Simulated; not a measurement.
# NdC2N2, a composed functional: a self-consistent calculation at fixed positions

Program: an electronic-structure code (development build), plane waves with its own PAW datasets. The system is an isolated atom, molecule or cluster in a periodic box.

## Input

Lengths are in Å, energies in eV and positions fractional. Keys for the starting density, mixing and convergence are left out.

```yaml
crystal:
  lattice:
    - [17.196011, 0.0, 0.0]
    - [0.0, 14.359384, 0.0]
    - [0.0, 0.0, 12.329627]
  atoms:
    - { symbol: Nd, position: [0.500477392, 0.496902113, 0.501564977], spin: 3 }
    - { symbol: C, position: [0.63592107, 0.402648035, 0.448310066] }
    - { symbol: "N", position: [0.693347822, 0.367229829, 0.427684809] }
    - { symbol: C, position: [0.362017938, 0.590325298, 0.554160595] }
    - { symbol: "N", position: [0.306652178, 0.632770171, 0.572315191] }
kpoints:
  mp_grid: { grid: [1, 1, 1], shift: [0, 0, 0] }
magnetization:
  spin_polarized: true
scf:
  occupations: { method: cold, width: 0.042 }
hamiltonian:
  pseudopotentials: { kind: paw }
  xc: { preset: r2scan0, exx: 0.272 }
basis:
  ecutwfc: 500
```

## Result

- Free energy: -8612.4536 eV per cell, -1722.4907 eV per atom (its zero depends on the PAW datasets)
- Valence electrons: 32
- k-points at the start of the run: 1
- Spin: collinear
- Total spin moment of the cell: about 4.0 μB

Electrons near each atom are the smooth valence density's integral over a sphere (radii in Å: Nd 1.40, C 1.06, N 1.02). The spheres may overlap, only waves up to 11 Å⁻¹ are summed, and the values aren't ionic charges. The spin moments are the program's own, from other spheres that don't overlap.

| Atom | Electrons | Spin moment, μB |
|---|---|---|
| Nd 1 | 11.55 | 3.88 |
| C 2 | 4.67 | -0.01 |
| N 3 | 5.30 | 0.00 |
| C 4 | 4.61 | -0.01 |
| N 5 | 5.27 | 0.00 |

Long-wave Fourier components of the smooth valence density, as its integral over the cell times exp(-iG·r), in electrons:

| h k l | d, Å | Re | Im |
|---|---|---|---|
| 1 0 0 | 17.196 | -21.6 | -0.01 |
| 0 1 0 | 14.359 | -26.3 | -0.39 |
| 0 0 1 | 12.330 | -29.4 | 0.18 |
| 1 1 0 | 11.022 | 29.6 | 0.43 |
| 1 -1 0 | 11.022 | 8.29 | -0.28 |
| 1 0 1 | 10.020 | 26.4 | -0.16 |
| 1 0 -1 | 10.020 | 13.9 | 0.13 |
| 0 1 1 | 9.354 | 19.6 | 0.18 |
| 0 1 -1 | 9.354 | 29.1 | 0.58 |
| 2 0 0 | 8.598 | 2.90 | -0.07 |
| 1 1 1 | 8.217 | -29.5 | -0.24 |
| 1 1 -1 | 8.217 | -24.9 | -0.55 |
| 1 -1 1 | 8.217 | -14.9 | 0.46 |
| 1 -1 -1 | 8.217 | -1.92 | 0.13 |

A later search on this cell and these settings reached a state 13 meV per atom lower, so the state above isn't the ground state.
